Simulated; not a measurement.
# Tl8Mo4, r2SCAN: a self-consistent calculation at fixed positions

Program: an electronic-structure code (development build), plane waves with its own PAW datasets. The cell is a known structure type with other elements put in, at an estimated volume. It was generated, and needn't be a real material.

## Input

Lengths are in Å, energies in eV and positions fractional. Keys for the starting density, mixing and convergence are left out.

```yaml
crystal:
  lattice:
    - [7.165448, 0.0, 0.0]
    - [0.0, 3.898464, 0.0]
    - [0.0, 0.0, 9.694762]
  atoms:
    - { symbol: Tl, position: [0.865, 0.25, 0.0407] }
    - { symbol: Tl, position: [0.635, 0.75, 0.5407] }
    - { symbol: Tl, position: [0.365, 0.25, 0.4593] }
    - { symbol: Tl, position: [0.135, 0.75, 0.9593] }
    - { symbol: Mo, position: [0.2498, 0.25, 0.1716] }
    - { symbol: Mo, position: [0.2502, 0.75, 0.6716] }
    - { symbol: Mo, position: [0.7498, 0.25, 0.3284] }
    - { symbol: Mo, position: [0.7502, 0.75, 0.8284] }
    - { symbol: Tl, position: [0.9369, 0.25, 0.6319] }
    - { symbol: Tl, position: [0.5631, 0.75, 0.1319] }
    - { symbol: Tl, position: [0.4369, 0.25, 0.8681] }
    - { symbol: Tl, position: [0.0631, 0.75, 0.3681] }
kpoints:
  mp_grid: { grid: [3, 5, 2], shift: [0.0, 0.5, 0.0] }
magnetization:
  spin_polarized: false
scf:
  occupations: { method: fermi_dirac, width: 0.0307 }
  lower_state_search: "off"
hamiltonian:
  pseudopotentials: { kind: paw }
  xc: r2scan
basis:
  ecutwfc: 500
```

## Result

- Free energy: -111527.0083 eV per cell, -9293.9174 eV per atom (its zero depends on the PAW datasets)
- Energy extrapolated to zero smearing: -111526.9851 eV per cell
- Valence electrons: 160
- k-points at the start of the run: 12
- Spin: not polarised

Electrons near each atom are the smooth valence density's integral over a sphere (radii in Å: Tl 1.40, Mo 1.40). The spheres may overlap, only waves up to 11 Å⁻¹ are summed, and the values aren't ionic charges.

| Atom | Electrons |
|---|---|
| Tl 1 | 11.49 |
| Tl 2 | 11.49 |
| Tl 3 | 11.49 |
| Tl 4 | 11.49 |
| Mo 5 | 12.34 |
| Mo 6 | 12.34 |
| Mo 7 | 12.34 |
| Mo 8 | 12.34 |
| Tl 9 | 11.39 |
| Tl 10 | 11.39 |
| Tl 11 | 11.39 |
| Tl 12 | 11.39 |

Long-wave Fourier components of the smooth valence density, as its integral over the cell times exp(-iG·r), in electrons:

| h k l | d, Å | Re | Im |
|---|---|---|---|
| 1 0 1 | 5.762 | 0.73 | 0.00 |
| 1 0 -1 | 5.762 | 0.73 | 0.00 |
| 0 0 2 | 4.847 | 7.02 | 0.00 |
| 1 0 2 | 4.015 | -5.93 | 0.00 |
| 1 0 -2 | 4.015 | 5.93 | 0.00 |
| 0 1 1 | 3.617 | -16.1 | 0.00 |
| 0 1 -1 | 3.617 | 16.1 | 0.00 |
| 2 0 0 | 3.583 | -17.2 | 0.00 |
| 2 0 1 | 3.361 | -8.54 | 0.00 |
| 2 0 -1 | 3.361 | 8.54 | 0.00 |
| 1 1 1 | 3.229 | -1.71 | 0.00 |
| 1 1 -1 | 3.229 | -1.71 | 0.00 |
| 1 -1 1 | 3.229 | 1.71 | 0.00 |
| 1 -1 -1 | 3.229 | 1.71 | 0.00 |

This state isn't known to be the ground state.
